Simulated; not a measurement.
# P3Ag3Ca3, a composed functional: a self-consistent calculation at fixed positions

Program: an electronic-structure code (development build), plane waves with its own PAW datasets. The cell is a known structure type with other elements put in, at an estimated volume, with no exact symmetry. It was generated, and needn't be a real material.

## Input

Lengths are in Å, energies in eV and positions fractional. Keys for the starting density, mixing and convergence are left out.

```yaml
crystal:
  lattice:
    - [7.03653267, 0.06158745, -0.07593726]
    - [-3.46492992, 6.08225314, 0.04569514]
    - [-0.04499109, 0.0052854, 4.22558829]
  atoms:
    - { symbol: P, position: [0.334568, 0.667154, 0.023548] }
    - { symbol: P, position: [0.662658, 0.334809, 0.000375] }
    - { symbol: Ag, position: [0.262341, 0.971489, 0.995166] }
    - { symbol: Ag, position: [0.786813, 0.812665, 0.967309] }
    - { symbol: Ag, position: [0.036481, 0.256291, 0.071444] }
    - { symbol: Ca, position: [0.607924, 0.991067, 0.593738] }
    - { symbol: Ca, position: [0.41154, 0.43045, 0.468196] }
    - { symbol: Ca, position: [0.957834, 0.577292, 0.47293] }
    - { symbol: P, position: [0.011722, 0.01418, 0.54726] }
kpoints:
  mp_grid: { grid: [3, 3, 4], shift: [0.0, 0.5, 0.0] }
magnetization:
  spin_polarized: false
scf:
  occupations: { method: fermi_dirac }
  lower_state_search: "off"
hamiltonian:
  pseudopotentials: { kind: paw }
  xc: { exchange: slater, correlation: none }
basis:
  ecutwfc: 420
```

## Result

- Free energy: -29285.3318 eV per cell, -3253.9258 eV per atom (its zero depends on the PAW datasets)
- Energy extrapolated to zero smearing: -29285.3280 eV per cell
- Valence electrons: 102
- k-points at the start of the run: 19
- Spin: not polarised

Electrons near each atom are the smooth valence density's integral over a sphere (radii in Å: P 1.39, Ag 1.40, Ca 1.40). The spheres may overlap, only waves up to 11 Å⁻¹ are summed, and the values aren't ionic charges.

| Atom | Electrons |
|---|---|
| P 1 | 4.53 |
| P 2 | 4.39 |
| Ag 3 | 18.13 |
| Ag 4 | 18.21 |
| Ag 5 | 18.14 |
| Ca 6 | 8.61 |
| Ca 7 | 8.55 |
| Ca 8 | 8.51 |
| P 9 | 4.60 |

Long-wave Fourier components of the smooth valence density, as the integral over the cell of the density times exp(-iG·r), in electrons:

| h k l | d, Å | Re | Im |
|---|---|---|---|
| 1 0 0 | 6.144 | 13.5 | -1.57 |
| 0 1 0 | 6.112 | 15.9 | 2.22 |
| 1 -1 0 | 6.051 | 11.7 | 3.89 |
| 0 0 1 | 4.225 | 27.1 | -1.27 |
| 1 1 0 | 3.553 | -14.2 | -9.16 |
| 2 -1 0 | 3.517 | -6.55 | 15.5 |
| 1 0 -1 | 3.510 | 19.4 | 2.21 |
| 1 -2 0 | 3.499 | -13.4 | -9.52 |
| 1 -1 -1 | 3.497 | 6.69 | 1.59 |
| 0 1 1 | 3.480 | 10.9 | 10.3 |
| 0 1 -1 | 3.471 | 28.0 | -6.08 |
| 1 0 1 | 3.453 | 6.26 | -11.9 |
| 1 -1 1 | 3.432 | 13.1 | 0.31 |
| 2 0 0 | 3.072 | -3.98 | 4.20 |

This state isn't known to be the ground state.
